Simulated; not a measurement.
# Zr2Se2Ge2, r2SCAN: a self-consistent calculation at fixed positions

Program: an electronic-structure code (development build), plane waves with its own PAW datasets. The cell is strained, with displaced atoms. It was generated, and needn't be a real material.

## Input

Lengths are in Å, energies in eV and positions fractional. Keys for the starting density, mixing and convergence are left out.

```yaml
crystal:
  lattice:
    - [3.725064, 0.017804, 0.001629]
    - [0.017804, 3.70022, 0.011946]
    - [0.003636, 0.026661, 8.261295]
  atoms:
    - { symbol: Zr, position: [0.012275, 0.472029, 0.258327] }
    - { symbol: Zr, position: [0.456341, 0.947589, 0.740067] }
    - { symbol: Se, position: [0.026493, 0.46867, 0.615172] }
    - { symbol: Se, position: [0.489973, 0.988086, 0.395695] }
    - { symbol: Ge, position: [0.989678, 0.036654, 0.994756] }
    - { symbol: Ge, position: [0.516302, 0.46097, 0.988381] }
kpoints:
  mp_grid: { grid: [5, 5, 2], shift: [0.0, 0.5, 0.5] }
magnetization:
  spin_polarized: false
scf:
  occupations: { method: gaussian, width: 0.0367 }
  lower_state_search: "off"
hamiltonian:
  pseudopotentials: { kind: paw }
  xc: r2scan
basis:
  ecutwfc: 500
```

## Result

- Free energy: -27958.4849 eV per cell, -4659.7475 eV per atom (its zero depends on the PAW datasets)
- Energy extrapolated to zero smearing: -27958.4849 eV per cell
- Valence electrons: 84
- k-points at the start of the run: 25
- Spin: not polarised

Electrons near each atom are the smooth valence density's integral over a sphere (radii in Å: Zr 1.40, Se 1.40, Ge 1.40). The spheres may overlap, only waves up to 11 Å⁻¹ are summed, and the values aren't ionic charges.

| Atom | Electrons |
|---|---|
| Zr 1 | 9.90 |
| Zr 2 | 10.07 |
| Se 3 | 15.28 |
| Se 4 | 15.24 |
| Ge 5 | 13.34 |
| Ge 6 | 13.34 |

Long-wave Fourier components of the smooth valence density, as its integral over the cell times exp(-iG·r), in electrons:

| h k l | d, Å | Re | Im |
|---|---|---|---|
| 0 0 1 | 8.261 | 1.89 | 2.19 |
| 0 0 2 | 4.131 | 11.6 | 1.89 |
| 1 0 0 | 3.725 | 0.11 | -3.60 |
| 0 1 0 | 3.700 | 0.00 | -5.48 |
| 1 0 1 | 3.397 | 2.78 | 5.21 |
| 1 0 -1 | 3.395 | -1.36 | 2.61 |
| 0 1 1 | 3.385 | -1.67 | -6.20 |
| 0 1 -1 | 3.369 | 0.39 | -1.59 |
| 1 0 2 | 2.767 | -2.86 | -16.7 |
| 1 0 -2 | 2.765 | -0.08 | 22.7 |
| 0 1 2 | 2.765 | -0.31 | 13.0 |
| 0 0 3 | 2.754 | 29.5 | 1.91 |
| 0 1 -2 | 2.747 | 3.68 | -23.2 |
| 1 1 0 | 2.638 | -11.1 | -5.24 |

This state isn't known to be the ground state.
